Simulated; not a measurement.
# I6Tl2Pb2, r2SCAN: a self-consistent calculation at fixed positions

Program: an electronic-structure code (development build), plane waves with its own PAW datasets. The cell is strained, with displaced atoms. It was generated, and needn't be a real material.

## Input

Lengths are in Å, energies in eV and positions fractional. Keys for the starting density, mixing and convergence are left out.

```yaml
crystal:
  lattice:
    - [4.53675, 0.015288, 0.022307]
    - [2.243773, -7.221729, 0.087286]
    - [-0.057189, 0.121291, -11.612147]
  atoms:
    - { symbol: I, position: [0.956362, 0.156606, 0.741974] }
    - { symbol: I, position: [0.087825, 0.849152, 0.246297] }
    - { symbol: Tl, position: [0.281847, 0.495944, 0.736984] }
    - { symbol: Tl, position: [0.733869, 0.501763, 0.251484] }
    - { symbol: I, position: [0.672139, 0.702944, 0.93948] }
    - { symbol: I, position: [0.368768, 0.266435, 0.443007] }
    - { symbol: I, position: [0.367359, 0.286565, 0.057301] }
    - { symbol: I, position: [0.671992, 0.699768, 0.561366] }
    - { symbol: Pb, position: [0.027226, 0.001849, 0.012875] }
    - { symbol: Pb, position: [0.002176, 0.972864, 0.484262] }
kpoints:
  mp_grid: { grid: [4, 3, 2], shift: [0.0, 0.5, 0.0] }
magnetization:
  spin_polarized: false
scf:
  occupations: { method: cold, width: 0.0147 }
  lower_state_search: "off"
hamiltonian:
  pseudopotentials: { kind: paw }
  xc: r2scan
basis:
  ecutwfc: 500
```

## Result

- Free energy: -91933.9892 eV per cell, -9193.3989 eV per atom (its zero depends on the PAW datasets)
- Energy extrapolated to zero smearing: -91933.9892 eV per cell
- Valence electrons: 156
- k-points at the start of the run: 14
- Spin: not polarised

Electrons near each atom are the smooth valence density's integral over a sphere (radii in Å: I 1.40, Tl 1.40, Pb 1.40). The spheres may overlap, only waves up to 11 Å⁻¹ are summed, and the values aren't ionic charges.

| Atom | Electrons |
|---|---|
| I 1 | 15.11 |
| I 2 | 15.17 |
| Tl 3 | 11.16 |
| Tl 4 | 11.14 |
| I 5 | 15.10 |
| I 6 | 15.11 |
| I 7 | 15.12 |
| I 8 | 15.13 |
| Pb 9 | 11.87 |
| Pb 10 | 11.90 |

Long-wave Fourier components of the smooth valence density, as the integral over the cell of the density times exp(-iG·r), in electrons:

| h k l | d, Å | Re | Im |
|---|---|---|---|
| 0 0 1 | 11.610 | -1.52 | -1.61 |
| 0 1 0 | 7.228 | 4.61 | 0.46 |
| 0 1 -1 | 6.195 | -4.63 | 3.34 |
| 0 1 1 | 6.079 | 3.55 | -4.73 |
| 0 0 2 | 5.805 | 15.1 | -3.40 |
| 0 1 -2 | 4.573 | 15.5 | -1.32 |
| 0 1 2 | 4.480 | 13.6 | 2.47 |
| 1 0 0 | 4.337 | 10.6 | -1.18 |
| 1 1 0 | 4.320 | 9.51 | -1.92 |
| 1 1 -1 | 4.070 | -8.54 | 1.81 |
| 1 0 -1 | 4.067 | 7.08 | -1.60 |
| 1 0 1 | 4.059 | -7.60 | -0.79 |
| 1 1 1 | 4.028 | 9.53 | -6.37 |
| 0 0 3 | 3.870 | 3.57 | -3.83 |

This state isn't known to be the ground state.
